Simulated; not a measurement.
# Ni6Nb2, PBE: a self-consistent calculation at fixed positions

Program: an electronic-structure code (development build), plane waves with its own PAW datasets. The cell is strained, with displaced atoms. It was generated, and needn't be a real material.

## Input

Lengths are in Å, energies in eV and positions fractional. Keys for the starting density, mixing and convergence are left out.

```yaml
crystal:
  lattice:
    - [5.328382, -0.069114, -0.048661]
    - [-0.05755, 4.301009, 0.028154]
    - [-0.04342, 0.030169, 4.592774]
  atoms:
    - { symbol: Ni, position: [0.274082, 0.057733, 0.832859] }
    - { symbol: Ni, position: [0.762026, 0.055753, 0.850048] }
    - { symbol: Ni, position: [0.741943, 0.506002, 0.182472] }
    - { symbol: Ni, position: [0.224584, 0.500784, 0.178708] }
    - { symbol: Nb, position: [0.016504, 0.985672, 0.256579] }
    - { symbol: Nb, position: [0.438461, 0.501346, 0.629985] }
    - { symbol: Ni, position: [0.00585, 0.500632, 0.65544] }
    - { symbol: Ni, position: [0.509321, 0.003994, 0.365027] }
kpoints:
  mp_grid: { grid: [4, 4, 4], shift: [0.5, 0.5, 0.5] }
magnetization:
  spin_polarized: false
scf:
  occupations: { method: methfessel_paxton, width: 0.0176 }
  lower_state_search: "off"
hamiltonian:
  pseudopotentials: { kind: paw }
  xc: pbe
basis:
  ecutwfc: 420
```

## Result

- Free energy: -44143.1254 eV per cell, -5517.8907 eV per atom (its zero depends on the PAW datasets)
- Energy extrapolated to zero smearing: -44143.1254 eV per cell
- Valence electrons: 134
- k-points at the start of the run: 32
- Spin: not polarised

Electrons near each atom are the smooth valence density's integral over a sphere (radii in Å: Ni 1.38, Nb 1.40). The spheres may overlap, only waves up to 11 Å⁻¹ are summed, and the values aren't ionic charges.

| Atom | Electrons |
|---|---|
| Ni 1 | 18.05 |
| Ni 2 | 17.81 |
| Ni 3 | 17.78 |
| Ni 4 | 18.11 |
| Nb 5 | 11.56 |
| Nb 6 | 11.65 |
| Ni 7 | 17.86 |
| Ni 8 | 17.91 |

Long-wave Fourier components of the smooth valence density, as the integral over the cell of the density times exp(-iG·r), in electrons:

| h k l | d, Å | Re | Im |
|---|---|---|---|
| 1 0 0 | 5.326 | 1.27 | -4.30 |
| 0 0 1 | 4.592 | 4.24 | -3.53 |
| 0 1 0 | 4.300 | -2.00 | -9.63 |
| 1 0 -1 | 3.510 | 2.93 | -4.35 |
| 1 0 1 | 3.447 | 9.84 | 10.4 |
| 1 -1 0 | 3.389 | -16.1 | 2.09 |
| 1 1 0 | 3.304 | -17.1 | 4.86 |
| 0 1 1 | 3.159 | 14.7 | 7.99 |
| 0 1 -1 | 3.119 | -3.39 | -17.8 |
| 1 -1 -1 | 2.756 | 12.9 | 1.67 |
| 1 -1 1 | 2.699 | 8.40 | -3.23 |
| 1 1 -1 | 2.684 | 12.2 | 1.51 |
| 1 1 1 | 2.680 | 9.49 | -3.49 |
| 2 0 0 | 2.663 | -14.3 | 0.91 |

This state isn't known to be the ground state. Spin polarisation was switched off, and a magnetic state may lie much lower.
